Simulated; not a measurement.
# Sc6RhTe2, PBE: a self-consistent calculation at fixed positions

Program: an electronic-structure code (development build), plane waves with its own PAW datasets. The cell is strained, with displaced atoms. It was generated, and needn't be a real material.

## Input

Lengths are in Å, energies in eV and positions fractional. Keys for the starting density, mixing and convergence are left out.

```yaml
crystal:
  lattice:
    - [3.856644, 6.58685, -0.134555]
    - [-3.975198, 6.655297, -0.071514]
    - [-0.031348, -0.059162, 3.729775]
  atoms:
    - { symbol: Sc, position: [0.258426, 0.756936, 0.06287] }
    - { symbol: Sc, position: [0.751252, 0.010681, 0.918032] }
    - { symbol: Sc, position: [0.02686, 0.234976, 0.01755] }
    - { symbol: Sc, position: [0.633531, 0.38803, 0.475453] }
    - { symbol: Sc, position: [0.380302, 0.004741, 0.454991] }
    - { symbol: Sc, position: [0.999254, 0.589766, 0.50843] }
    - { symbol: Rh, position: [0.026133, 0.010441, 0.465836] }
    - { symbol: Te, position: [0.320274, 0.337409, 0.041605] }
    - { symbol: Te, position: [0.691624, 0.645158, 0.015335] }
kpoints:
  mp_grid: { grid: [3, 3, 5], shift: [0.0, 0.0, 0.0] }
magnetization:
  spin_polarized: false
scf:
  occupations: { method: fermi_dirac, width: 0.0197 }
  lower_state_search: "off"
hamiltonian:
  pseudopotentials: { kind: paw }
  xc: pbe
basis:
  ecutwfc: 420
```

## Result

- Free energy: -33183.5098 eV per cell, -3687.0566 eV per atom (its zero depends on the PAW datasets)
- Energy extrapolated to zero smearing: -33183.5031 eV per cell
- Valence electrons: 115
- k-points at the start of the run: 23
- Spin: not polarised

Electrons near each atom are the smooth valence density's integral over a sphere (radii in Å: Sc 1.40, Rh 1.40, Te 1.40). The spheres may overlap, only waves up to 11 Å⁻¹ are summed, and the values aren't ionic charges.

| Atom | Electrons |
|---|---|
| Sc 1 | 9.69 |
| Sc 2 | 9.51 |
| Sc 3 | 9.89 |
| Sc 4 | 9.55 |
| Sc 5 | 9.64 |
| Sc 6 | 9.59 |
| Rh 7 | 16.48 |
| Te 8 | 14.32 |
| Te 9 | 14.32 |

Long-wave Fourier components of the smooth valence density, as its integral over the cell times exp(-iG·r), in electrons:

| h k l | d, Å | Re | Im |
|---|---|---|---|
| 0 1 0 | 6.793 | 4.51 | -3.91 |
| 1 0 0 | 6.686 | 9.46 | -3.10 |
| 1 1 0 | 6.618 | 3.77 | -7.29 |
| 1 -1 0 | 3.915 | 17.2 | -5.43 |
| 1 2 0 | 3.874 | 20.3 | -3.01 |
| 2 1 0 | 3.814 | 13.4 | -1.76 |
| 0 0 1 | 3.728 | 8.16 | -9.54 |
| 0 2 0 | 3.397 | 8.44 | -3.88 |
| 2 0 0 | 3.343 | -3.87 | -4.06 |
| 2 2 0 | 3.309 | 5.12 | -5.95 |
| 1 0 -1 | 3.299 | -1.60 | -0.57 |
| 1 1 -1 | 3.293 | -6.27 | 4.95 |
| 0 1 -1 | 3.270 | -10.8 | -0.80 |
| 0 1 1 | 3.266 | -11.8 | 1.56 |

This state isn't known to be the ground state.
